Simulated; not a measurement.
# F10Sb2, r2SCAN: a self-consistent calculation at fixed positions

Program: an electronic-structure code (development build), plane waves with its own PAW datasets. The cell is a known structure type with other elements put in, then strained and with its atoms displaced. It was generated, and needn't be a real material.

## Input

Lengths are in Å, energies in eV and positions fractional. Keys for the starting density, mixing and convergence are left out.

```yaml
crystal:
  lattice:
    - [3.028521, 5.23212, -0.032313]
    - [-3.009308, 5.221028, -0.022369]
    - [-0.011051, -0.035088, 6.645375]
  atoms:
    - { symbol: F, position: [0.336542, 0.315356, 0.979822] }
    - { symbol: F, position: [0.650405, 0.660411, 0.514479] }
    - { symbol: F, position: [0.345003, 0.328276, 0.538497] }
    - { symbol: F, position: [0.685398, 0.664668, 0.9933] }
    - { symbol: F, position: [0.15466, 0.143096, 0.248287] }
    - { symbol: F, position: [0.842729, 0.349738, 0.773569] }
    - { symbol: F, position: [0.650229, 0.17028, 0.274488] }
    - { symbol: F, position: [0.8147, 0.847874, 0.752466] }
    - { symbol: F, position: [0.152709, 0.650248, 0.252249] }
    - { symbol: F, position: [0.355206, 0.818788, 0.771024] }
    - { symbol: Sb, position: [0.29485, 0.369802, 0.218041] }
    - { symbol: Sb, position: [0.648212, 0.696135, 0.747668] }
kpoints:
  mp_grid: { grid: [4, 4, 3], shift: [0.0, 0.5, 0.5] }
magnetization:
  spin_polarized: false
scf:
  occupations: { method: fermi_dirac }
  lower_state_search: "off"
hamiltonian:
  pseudopotentials: { kind: paw }
  xc: r2scan
basis:
  ecutwfc: 500
```

## Result

- Free energy: -21080.4445 eV per cell, -1756.7037 eV per atom (its zero depends on the PAW datasets)
- Energy extrapolated to zero smearing: -21080.4445 eV per cell
- Valence electrons: 100
- k-points at the start of the run: 24
- Spin: not polarised

Electrons near each atom are the smooth valence density's integral over a sphere (radii in Å: F 0.96, Sb 1.40). The spheres may overlap, only waves up to 11 Å⁻¹ are summed, and the values aren't ionic charges.

| Atom | Electrons |
|---|---|
| F 1 | 6.99 |
| F 2 | 7.09 |
| F 3 | 6.67 |
| F 4 | 7.00 |
| F 5 | 6.70 |
| F 6 | 6.83 |
| F 7 | 6.74 |
| F 8 | 6.94 |
| F 9 | 7.20 |
| F 10 | 7.10 |
| Sb 11 | 16.45 |
| Sb 12 | 18.37 |

Long-wave Fourier components of the smooth valence density, as the integral over the cell of the density times exp(-iG·r), in electrons:

| h k l | d, Å | Re | Im |
|---|---|---|---|
| 0 0 1 | 6.645 | 3.25 | 3.72 |
| 1 0 0 | 5.237 | -17.9 | -0.49 |
| 1 1 0 | 5.226 | -20.6 | -0.52 |
| 0 1 0 | 5.220 | -18.2 | 2.03 |
| 1 0 -1 | 4.129 | 29.9 | 4.24 |
| 1 1 -1 | 4.129 | -30.6 | 2.79 |
| 0 1 -1 | 4.110 | 25.8 | -2.26 |
| 0 1 1 | 4.100 | -28.3 | 0.32 |
| 1 0 1 | 4.097 | -26.7 | -8.41 |
| 1 1 1 | 4.087 | 24.8 | -3.46 |
| 0 0 2 | 3.322 | -29.4 | -0.58 |
| 2 1 0 | 3.023 | 28.1 | 0.39 |
| 1 -1 0 | 3.019 | 27.2 | 6.06 |
| 1 2 0 | 3.013 | 28.6 | -3.76 |

This state isn't known to be the ground state.
